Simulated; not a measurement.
# ScNi2B2, PBE: a self-consistent calculation at fixed positions

Program: an electronic-structure code (development build), plane waves with its own PAW datasets. The cell is a known structure type with other elements put in, then strained and with its atoms displaced. It was generated, and needn't be a real material.

## Input

Lengths are in Å, energies in eV and positions fractional. Keys for the starting density, mixing and convergence are left out.

```yaml
crystal:
  lattice:
    - [0.031785, 3.320008, -0.022324]
    - [3.471106, 0.031785, 0.035205]
    - [1.706493, 1.704401, -4.519379]
  atoms:
    - { symbol: Sc, position: [0.011807, 0.054305, 0.945406] }
    - { symbol: Ni, position: [0.716636, 0.290863, 0.468525] }
    - { symbol: Ni, position: [0.206918, 0.82814, 0.55291] }
    - { symbol: B, position: [0.363287, 0.373247, 0.247452] }
    - { symbol: B, position: [0.669996, 0.618038, 0.71324] }
kpoints:
  mp_grid: { grid: [6, 6, 4], shift: [0.5, 0.0, 0.5] }
magnetization:
  spin_polarized: false
scf:
  occupations: { method: fermi_dirac }
  lower_state_search: "off"
hamiltonian:
  pseudopotentials: { kind: paw }
  xc: pbe
basis:
  ecutwfc: 420
```

## Result

- Free energy: -14127.3813 eV per cell, -2825.4763 eV per atom (its zero depends on the PAW datasets)
- Energy extrapolated to zero smearing: -14127.3305 eV per cell
- Valence electrons: 53
- k-points at the start of the run: 72
- Spin: not polarised

Electrons near each atom are the smooth valence density's integral over a sphere (radii in Å: Sc 1.40, Ni 1.38, B 1.15). The spheres may overlap, only waves up to 11 Å⁻¹ are summed, and the values aren't ionic charges.

| Atom | Electrons |
|---|---|
| Sc 1 | 9.84 |
| Ni 2 | 18.72 |
| Ni 3 | 18.89 |
| B 4 | 3.00 |
| B 5 | 3.38 |

Long-wave Fourier components of the smooth valence density, as its integral over the cell times exp(-iG·r), in electrons:

| h k l | d, Å | Re | Im |
|---|---|---|---|
| 0 0 1 | 4.525 | -22.9 | 4.84 |
| 0 1 0 | 3.262 | 7.20 | -3.56 |
| 0 1 1 | 3.218 | -4.68 | 4.19 |
| 1 0 1 | 3.130 | 10.5 | 2.85 |
| 1 0 0 | 3.103 | 5.74 | -0.08 |
| 1 1 1 | 2.422 | -15.2 | 4.24 |
| 1 -1 0 | 2.376 | -12.7 | -12.6 |
| 0 1 -1 | 2.300 | 8.26 | -4.22 |
| 0 0 2 | 2.262 | 21.7 | -0.05 |
| 0 1 2 | 2.254 | 17.8 | -4.82 |
| 1 0 2 | 2.247 | -5.95 | 1.68 |
| 1 0 -1 | 2.218 | -0.82 | -4.22 |
| 1 1 0 | 2.139 | 25.6 | -4.70 |
| 1 1 2 | 2.131 | 21.4 | -3.55 |

This state isn't known to be the ground state.
